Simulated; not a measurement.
# LiBa2OsO6, r2SCAN with spin-orbit coupling: a self-consistent calculation at fixed positions

Program: an electronic-structure code (development build), plane waves with its own PAW datasets. The cell is strained, with displaced atoms. It was generated, and needn't be a real material.

## Input

Lengths are in Å, energies in eV and positions fractional. Keys for the starting density, mixing and convergence are left out.

```yaml
crystal:
  lattice:
    - [-0.006693, 4.130946, 4.07028]
    - [4.106465, 0.014639, 4.048948]
    - [4.065696, 4.068845, 0.055408]
  atoms:
    - { symbol: Li, position: [0.496175, 0.533999, 0.503274] }
    - { symbol: Ba, position: [0.234698, 0.287055, 0.274444] }
    - { symbol: Ba, position: [0.732892, 0.772623, 0.732472] }
    - { symbol: Os, position: [0.020125, 0.013311, 0.969408] }
    - { symbol: O, position: [0.789962, 0.23658, 0.190304] }
    - { symbol: O, position: [0.233051, 0.799877, 0.195318] }
    - { symbol: O, position: [0.213944, 0.803979, 0.762796] }
    - { symbol: O, position: [0.79577, 0.195617, 0.770119] }
    - { symbol: O, position: [0.265725, 0.232674, 0.783343] }
    - { symbol: O, position: [0.793847, 0.706786, 0.226447] }
kpoints:
  mp_grid: { grid: [4, 4, 4], shift: [0.5, 0.5, 0.5] }
magnetization:
  noncollinear: true
  spin_orbit: true
scf:
  occupations: { method: fermi_dirac }
hamiltonian:
  pseudopotentials: { kind: paw_fr }
  xc: r2scan
basis:
  ecutwfc: 500
```

## Result

- Free energy: -26896.2501 eV per cell, -2689.6250 eV per atom (its zero depends on the PAW datasets)
- Energy extrapolated to zero smearing: -26896.1716 eV per cell
- Valence electrons: 75
- k-points at the start of the run: 32
- Spin: spinor wavefunctions, with every site's spin moment under 0.01 μB

Electrons near each atom are the smooth valence density's integral over a sphere (radii in Å: Li 1.40, Ba 1.40, Os 1.40, O 0.95). The spheres may overlap, only waves up to 11 Å⁻¹ are summed, and the values aren't ionic charges.

| Atom | Electrons |
|---|---|
| Li 1 | 3.02 |
| Ba 2 | 7.41 |
| Ba 3 | 7.38 |
| Os 4 | 17.01 |
| O 5 | 5.78 |
| O 6 | 5.82 |
| O 7 | 5.92 |
| O 8 | 5.86 |
| O 9 | 5.73 |
| O 10 | 5.66 |

Long-wave Fourier components of the smooth valence density, as the integral over the cell of the density times exp(-iG·r), in electrons:

| h k l | d, Å | Re | Im |
|---|---|---|---|
| 1 0 0 | 4.735 | 15.3 | -1.91 |
| 1 1 1 | 4.726 | 13.5 | 0.14 |
| 0 1 0 | 4.702 | 14.1 | -0.78 |
| 0 0 1 | 4.640 | 14.7 | 2.76 |
| 1 0 1 | 4.092 | 13.9 | -1.13 |
| 0 1 1 | 4.089 | 13.9 | 5.62 |
| 1 1 0 | 4.031 | 12.4 | -4.09 |
| 1 -1 0 | 2.909 | 9.02 | -1.46 |
| 2 1 1 | 2.899 | 8.23 | 0.73 |
| 1 2 1 | 2.883 | 8.09 | -3.45 |
| 1 1 2 | 2.876 | 8.15 | -2.63 |
| 1 0 -1 | 2.859 | 8.29 | -0.95 |
| 0 1 -1 | 2.845 | 8.28 | -7.23 |
| 2 0 1 | 2.483 | 3.38 | 0.20 |

A later search on this cell and these settings reached a state 3.5 meV per atom lower, so the state above isn't the ground state.
